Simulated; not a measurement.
# Rh6P4Mg, r2SCAN: a self-consistent calculation at fixed positions

Program: an electronic-structure code (development build), plane waves with its own PAW datasets. The cell is strained, with displaced atoms. It was generated, and needn't be a real material.

## Input

Lengths are in Å, energies in eV and positions fractional. Keys for the starting density, mixing and convergence are left out.

```yaml
crystal:
  lattice:
    - [3.529025, 6.186781, 0.007281]
    - [-3.453068, 6.142927, 0.02465]
    - [-0.008696, 0.009229, 3.645274]
  atoms:
    - { symbol: Rh, position: [0.187358, 0.633708, 0.472662] }
    - { symbol: Rh, position: [0.620451, 0.214615, 0.525203] }
    - { symbol: Rh, position: [0.190437, 0.19615, 0.500298] }
    - { symbol: Rh, position: [0.547602, 0.909808, 0.040277] }
    - { symbol: Rh, position: [0.905982, 0.555253, 0.957671] }
    - { symbol: Rh, position: [0.548862, 0.518141, 0.009172] }
    - { symbol: P, position: [0.299107, 0.346455, 0.993476] }
    - { symbol: Mg, position: [0.985596, 0.000212, 0.939235] }
    - { symbol: P, position: [0.806357, 0.387985, 0.494071] }
    - { symbol: P, position: [0.388635, 0.783875, 0.507671] }
    - { symbol: P, position: [0.824716, 0.782891, 0.546214] }
kpoints:
  mp_grid: { grid: [3, 3, 5], shift: [0.0, 0.0, 0.0] }
magnetization:
  spin_polarized: false
scf:
  occupations: { method: fermi_dirac }
  lower_state_search: "off"
hamiltonian:
  pseudopotentials: { kind: paw }
  xc: r2scan
basis:
  ecutwfc: 500
```

## Result

- Free energy: -43461.1902 eV per cell, -3951.0173 eV per atom (its zero depends on the PAW datasets)
- Energy extrapolated to zero smearing: -43461.1097 eV per cell
- Valence electrons: 132
- k-points at the start of the run: 23
- Spin: not polarised

Electrons near each atom are the smooth valence density's integral over a sphere (radii in Å: Rh 1.40, P 1.39, Mg 1.40). The spheres may overlap, only waves up to 11 Å⁻¹ are summed, and the values aren't ionic charges.

| Atom | Electrons |
|---|---|
| Rh 1 | 16.71 |
| Rh 2 | 16.50 |
| Rh 3 | 16.49 |
| Rh 4 | 16.46 |
| Rh 5 | 16.96 |
| Rh 6 | 16.68 |
| P 7 | 4.93 |
| Mg 8 | 8.90 |
| P 9 | 5.29 |
| P 10 | 5.12 |
| P 11 | 5.50 |

Long-wave Fourier components of the smooth valence density, as the integral over the cell of the density times exp(-iG·r), in electrons:

| h k l | d, Å | Re | Im |
|---|---|---|---|
| 1 1 0 | 6.164 | -5.95 | 2.17 |
| 1 0 0 | 6.108 | -8.10 | 1.53 |
| 0 1 0 | 6.043 | -12.7 | -0.87 |
| 0 0 1 | 3.645 | 1.70 | 3.07 |
| 2 1 0 | 3.561 | -7.73 | 2.49 |
| 1 2 0 | 3.522 | -8.84 | -4.07 |
| 1 -1 0 | 3.491 | -4.37 | -4.10 |
| 1 1 1 | 3.145 | -8.07 | -16.1 |
| 1 0 -1 | 3.133 | -2.19 | 15.4 |
| 0 1 1 | 3.131 | -1.52 | 19.8 |
| 1 1 -1 | 3.131 | -6.59 | -19.1 |
| 1 0 1 | 3.128 | -10.4 | 28.6 |
| 0 1 -1 | 3.112 | -7.74 | 19.7 |
| 2 2 0 | 3.082 | 20.4 | 26.7 |

This state isn't known to be the ground state.
